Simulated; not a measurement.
# Ge2Zn2Li4S8, a composed functional: a self-consistent calculation at fixed positions

Program: an electronic-structure code (development build), plane waves with its own PAW datasets. The cell is a crystal's, with a point defect. It was generated, and needn't be a real material.

## Input

Lengths are in Å, energies in eV and positions fractional. Keys for the starting density, mixing and convergence are left out.

```yaml
crystal:
  lattice:
    - [6.126862, 0.075719, 0.014598]
    - [0.079522, 6.788163, 0.080507]
    - [-0.075938, 0.095435, 7.809948]
  atoms:
    - { symbol: Ge, position: [0.767442, 0.30364, 0.048355] }
    - { symbol: Ge, position: [0.324082, 0.688905, 0.538397] }
    - { symbol: Zn, position: [0.314102, 0.156908, 0.799866] }
    - { symbol: Li, position: [0.786969, 0.812385, 0.28583] }
    - { symbol: S, position: [0.176832, 0.257961, 0.995747] }
    - { symbol: S, position: [0.666915, 0.682228, 0.54598] }
    - { symbol: S, position: [0.700849, 0.143874, 0.775337] }
    - { symbol: S, position: [0.227842, 0.827752, 0.239215] }
    - { symbol: S, position: [0.668544, 0.641513, 0.02349] }
    - { symbol: S, position: [0.189205, 0.348585, 0.507761] }
    - { symbol: S, position: [0.707204, 0.151256, 0.261352] }
    - { symbol: S, position: [0.170057, 0.83259, 0.738931] }
    - { symbol: Li, position: [0.325851, 0.187153, 0.322748] }
    - { symbol: Li, position: [0.809292, 0.854423, 0.778384] }
    - { symbol: Zn, position: [0.300173, 0.669885, 0.967277] }
    - { symbol: Li, position: [0.838722, 0.324524, 0.498623] }
kpoints:
  mp_grid: { grid: [3, 3, 3], shift: [0.0, 0.0, 0.0] }
magnetization:
  spin_polarized: false
scf:
  occupations: { method: fermi_dirac, width: 0.0188 }
  lower_state_search: "off"
hamiltonian:
  pseudopotentials: { kind: paw }
  xc: { exchange: pbe, correlation: pbe }
basis:
  ecutwfc: 420
```

## Result

- Free energy: -23272.5030 eV per cell, -1454.5314 eV per atom (its zero depends on the PAW datasets)
- Energy extrapolated to zero smearing: -23272.5030 eV per cell
- Valence electrons: 112
- k-points at the start of the run: 14
- Spin: not polarised

Electrons near each atom are the smooth valence density's integral over a sphere (radii in Å: Ge 1.40, Zn 1.40, Li 1.40, S 1.32). The spheres may overlap, only waves up to 11 Å⁻¹ are summed, and the values aren't ionic charges.

| Atom | Electrons |
|---|---|
| Ge 1 | 13.19 |
| Ge 2 | 13.27 |
| Zn 3 | 11.81 |
| Li 4 | 2.84 |
| S 5 | 5.62 |
| S 6 | 5.48 |
| S 7 | 5.36 |
| S 8 | 5.22 |
| S 9 | 5.32 |
| S 10 | 5.38 |
| S 11 | 5.63 |
| S 12 | 5.62 |
| Li 13 | 3.17 |
| Li 14 | 3.41 |
| Zn 15 | 11.32 |
| Li 16 | 2.96 |

Long-wave Fourier components of the smooth valence density, as the integral over the cell of the density times exp(-iG·r), in electrons:

| h k l | d, Å | Re | Im |
|---|---|---|---|
| 0 0 1 | 7.808 | 10.8 | 10.7 |
| 0 1 0 | 6.785 | -3.33 | 0.05 |
| 1 0 0 | 6.125 | -10.7 | -14.3 |
| 0 1 1 | 5.184 | -1.75 | -9.75 |
| 0 1 -1 | 5.061 | 1.62 | -18.0 |
| 1 0 -1 | 4.838 | -12.9 | 12.0 |
| 1 0 1 | 4.801 | 15.5 | 4.67 |
| 1 1 0 | 4.603 | 18.7 | -7.19 |
| 1 -1 0 | 4.493 | -15.4 | 6.74 |
| 1 1 1 | 3.983 | 4.86 | -9.09 |
| 1 1 -1 | 3.947 | 7.59 | 2.46 |
| 1 -1 -1 | 3.931 | -7.78 | -13.2 |
| 0 0 2 | 3.904 | 15.6 | -1.09 |
| 1 -1 1 | 3.858 | -3.29 | -1.81 |

This state isn't known to be the ground state.
